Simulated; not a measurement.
# VO3Sr, r2SCAN +U: a self-consistent calculation at fixed positions

Program: an electronic-structure code (development build), plane waves with its own PAW datasets. The cell is a known structure type with other elements put in, at an estimated volume. It was generated, and needn't be a real material.

## Input

Lengths are in Å, energies in eV and positions fractional. Keys for the starting density, mixing and convergence are left out.

```yaml
crystal:
  lattice:
    - [3.9740388, 0.0, 0.0]
    - [0.0, 3.9740388, 0.0]
    - [0.0, 0.0, 3.9740388]
  atoms:
    - { symbol: V, position: [0.0, 0.0, 0.0], spin: 1.0 }
    - { symbol: O, position: [0.5, 0.0, 0.0] }
    - { symbol: O, position: [0.0, 0.5, 0.0] }
    - { symbol: O, position: [0.0, 0.0, 0.5] }
    - { symbol: Sr, position: [0.5, 0.5, 0.5] }
kpoints:
  mp_grid: { grid: [5, 5, 5], shift: [0.5, 0.5, 0.5] }
magnetization:
  spin_polarized: true
scf:
  occupations: { method: fermi_dirac }
hamiltonian:
  pseudopotentials: { kind: paw }
  xc: r2scan
  hubbard:
    projectors: all-electron-ortho-atomic
    sites: [{ species: V, l: d, u_eff: 5.26 }]
basis:
  ecutwfc: 500
```

## Result

- Free energy: -8180.5710 eV per cell, -1636.1142 eV per atom (its zero depends on the PAW datasets)
- Energy extrapolated to zero smearing: -8180.5707 eV per cell
- Valence electrons: 41
- k-points at the start of the run: 63 (the crystal's symmetry wasn't imposed)
- Spin: collinear
- Total spin moment of the cell: about 1.0 μB

Electrons near each atom are the smooth valence density's integral over a sphere (radii in Å: V 1.40, O 0.95, Sr 1.40). The spheres may overlap, only waves up to 11 Å⁻¹ are summed, and the values aren't ionic charges. The spin moments are the program's own, from other spheres that don't overlap.

| Atom | Electrons | Spin moment, μB |
|---|---|---|
| V 1 | 12.70 | 0.94 |
| O 2 | 5.73 | -0.05 |
| O 3 | 5.73 | -0.05 |
| O 4 | 5.73 | -0.05 |
| Sr 5 | 8.01 | 0.00 |

Eigenvalues of the Hubbard occupation matrices (spin up; spin down):

- V 1 3d: 0.20 0.20 0.34 0.34 0.99; 0.10 0.14 0.14 0.28 0.28

Long-wave Fourier components of the smooth valence density, as its integral over the cell times exp(-iG·r), in electrons:

| h k l | d, Å | Re | Im |
|---|---|---|---|
| 0 0 1 | 3.974 | 8.60 | 0.00 |
| 0 1 0 | 3.974 | 8.60 | 0.00 |
| 1 0 0 | 3.974 | 8.60 | 0.00 |
| 0 1 1 | 2.810 | 7.63 | 0.00 |
| 0 1 -1 | 2.810 | 7.52 | 0.00 |
| 1 0 1 | 2.810 | 7.52 | 0.00 |
| 1 0 -1 | 2.810 | 7.63 | 0.00 |
| 1 1 0 | 2.810 | 7.63 | 0.00 |
| 1 -1 0 | 2.810 | 7.52 | 0.00 |
| 1 1 1 | 2.294 | -7.47 | 0.00 |
| 1 1 -1 | 2.294 | -7.47 | 0.00 |
| 1 -1 1 | 2.294 | -7.56 | 0.00 |
| 1 -1 -1 | 2.294 | -7.47 | 0.00 |
| 0 0 2 | 1.987 | 16.9 | 0.00 |

This state isn't known to be the ground state.
